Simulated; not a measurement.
# Tb2Ge2S8K2, PBE: a self-consistent calculation at fixed positions

Program: an electronic-structure code (development build), plane waves with its own PAW datasets. The cell matches entry 8102887 of the Crystallography Open Database, at 1.023 times its volume per atom.

## Input

Lengths are in Å, energies in eV and positions fractional. Keys for the starting density, mixing and convergence are left out.

```yaml
crystal:
  lattice:
    - [6.519825, 0.0, 0.0]
    - [0.0, 6.695138, 0.0]
    - [-2.683607, 0.0, 8.263211]
  atoms:
    - { symbol: Tb, position: [0.22959, 0.13737, 0.55137] }
    - { symbol: Tb, position: [0.77041, 0.63737, 0.44863] }
    - { symbol: Ge, position: [0.2207, 0.6024, 0.32269] }
    - { symbol: Ge, position: [0.7793, 0.1024, 0.67731] }
    - { symbol: S, position: [0.0145, 0.872, 0.2949] }
    - { symbol: S, position: [0.9855, 0.372, 0.7051] }
    - { symbol: S, position: [0.0279, 0.8633, 0.7226] }
    - { symbol: S, position: [0.9721, 0.3633, 0.2774] }
    - { symbol: S, position: [0.5793, 0.101, 0.8377] }
    - { symbol: S, position: [0.4207, 0.601, 0.1623] }
    - { symbol: S, position: [0.5685, 0.0412, 0.4259] }
    - { symbol: S, position: [0.4315, 0.5412, 0.5741] }
    - { symbol: K, position: [0.2665, 0.117, 0.0638] }
    - { symbol: K, position: [0.7335, 0.617, 0.9362] }
kpoints:
  mp_grid: { grid: [3, 3, 2], shift: [0.0, 0.0, 0.0] }
magnetization:
  spin_polarized: false
scf:
  occupations: { method: fermi_dirac }
  lower_state_search: "off"
hamiltonian:
  pseudopotentials: { kind: paw }
  xc: pbe
basis:
  ecutwfc: 420
```

## Result

- Free energy: -38775.9154 eV per cell, -2769.7082 eV per atom (its zero depends on the PAW datasets)
- Energy extrapolated to zero smearing: -38775.0611 eV per cell
- Valence electrons: 132
- k-points at the start of the run: 8
- Spin: not polarised

Electrons near each atom are the smooth valence density's integral over a sphere (radii in Å: Tb 1.40, Ge 1.40, S 1.32, K 1.40). The spheres may overlap, only waves up to 11 Å⁻¹ are summed, and the values aren't ionic charges.

| Atom | Electrons |
|---|---|
| Tb 1 | 16.75 |
| Tb 2 | 16.75 |
| Ge 3 | 13.46 |
| Ge 4 | 13.46 |
| S 5 | 5.37 |
| S 6 | 5.37 |
| S 7 | 5.36 |
| S 8 | 5.36 |
| S 9 | 5.36 |
| S 10 | 5.36 |
| S 11 | 5.36 |
| S 12 | 5.36 |
| K 13 | 7.80 |
| K 14 | 7.80 |

Long-wave Fourier components of the smooth valence density, as its integral over the cell times exp(-iG·r), in electrons:

| h k l | d, Å | Re | Im |
|---|---|---|---|
| 0 0 1 | 8.263 | -38.6 | 0.00 |
| 1 0 0 | 6.201 | 9.08 | 0.00 |
| 1 0 -1 | 5.914 | 10.5 | 0.00 |
| 0 1 1 | 5.202 | 19.8 | 21.7 |
| 0 1 -1 | 5.202 | -19.8 | -21.7 |
| 1 1 0 | 4.549 | -12.5 | -5.53 |
| 1 -1 0 | 4.549 | 12.5 | -5.53 |
| 1 1 -1 | 4.432 | 6.74 | -2.09 |
| 1 -1 -1 | 4.432 | -6.74 | -2.09 |
| 1 0 1 | 4.356 | -24.3 | 0.00 |
| 0 0 2 | 4.132 | 4.75 | 0.00 |
| 1 0 -2 | 4.066 | -0.89 | 0.00 |
| 1 1 1 | 3.651 | 6.89 | 2.19 |
| 1 -1 1 | 3.651 | -6.89 | 2.19 |

This state isn't known to be the ground state.
